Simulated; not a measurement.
# Ta2Se4Pb2, r2SCAN: a self-consistent calculation at fixed positions

Program: an electronic-structure code (development build), plane waves with its own PAW datasets. The cell is strained, with displaced atoms. It was generated, and needn't be a real material.

## Input

Lengths are in Å, energies in eV and positions fractional. Keys for the starting density, mixing and convergence are left out.

```yaml
crystal:
  lattice:
    - [4.885515, 2.938487, -0.059924]
    - [-1.609016, 2.904732, 0.006325]
    - [-0.090033, -0.032129, 9.289242]
  atoms:
    - { symbol: Ta, position: [0.17059, 0.53311, 0.511473] }
    - { symbol: Ta, position: [0.685025, 0.956269, 0.499971] }
    - { symbol: Se, position: [0.011253, 0.938335, 0.293639] }
    - { symbol: Se, position: [0.504743, 0.498698, 0.304625] }
    - { symbol: Se, position: [0.986199, 0.004487, 0.689026] }
    - { symbol: Se, position: [0.498269, 0.517267, 0.679842] }
    - { symbol: Pb, position: [0.013322, 0.002267, 0.015928] }
    - { symbol: Pb, position: [0.51374, 0.497454, 0.00633] }
kpoints:
  mp_grid: { grid: [3, 5, 2], shift: [0.0, 0.5, 0.5] }
magnetization:
  spin_polarized: false
scf:
  occupations: { method: gaussian, width: 0.133 }
  lower_state_search: "off"
hamiltonian:
  pseudopotentials: { kind: paw }
  xc: r2scan
basis:
  ecutwfc: 500
```

## Result

- Free energy: -65646.7283 eV per cell, -8205.8410 eV per atom (its zero depends on the PAW datasets)
- Energy extrapolated to zero smearing: -65646.7141 eV per cell
- Valence electrons: 118
- k-points at the start of the run: 15
- Spin: not polarised

Electrons near each atom are the smooth valence density's integral over a sphere (radii in Å: Ta 1.40, Se 1.40, Pb 1.40). The spheres may overlap, only waves up to 11 Å⁻¹ are summed, and the values aren't ionic charges.

| Atom | Electrons |
|---|---|
| Ta 1 | 11.30 |
| Ta 2 | 11.32 |
| Se 3 | 15.25 |
| Se 4 | 15.23 |
| Se 5 | 15.37 |
| Se 6 | 15.38 |
| Pb 7 | 12.07 |
| Pb 8 | 12.02 |

Long-wave Fourier components of the smooth valence density, as the integral over the cell of the density times exp(-iG·r), in electrons:

| h k l | d, Å | Re | Im |
|---|---|---|---|
| 0 0 1 | 9.288 | -19.7 | -2.06 |
| 1 0 0 | 5.697 | 0.79 | 0.96 |
| 1 0 -1 | 4.902 | 1.74 | -0.37 |
| 1 0 1 | 4.812 | -0.11 | -0.93 |
| 0 0 2 | 4.644 | -0.53 | -8.40 |
| 1 0 -2 | 3.636 | -1.21 | 2.24 |
| 1 0 2 | 3.563 | -1.71 | -1.76 |
| 0 1 0 | 3.318 | -0.93 | 8.48 |
| 0 1 1 | 3.129 | 4.65 | -5.16 |
| 0 1 -1 | 3.121 | -1.43 | -4.98 |
| 0 0 3 | 3.096 | 40.6 | 4.39 |
| 1 1 0 | 2.913 | 50.7 | 12.4 |
| 2 0 0 | 2.848 | 48.2 | -12.0 |
| 1 -1 0 | 2.824 | 49.8 | 6.83 |

This state isn't known to be the ground state.
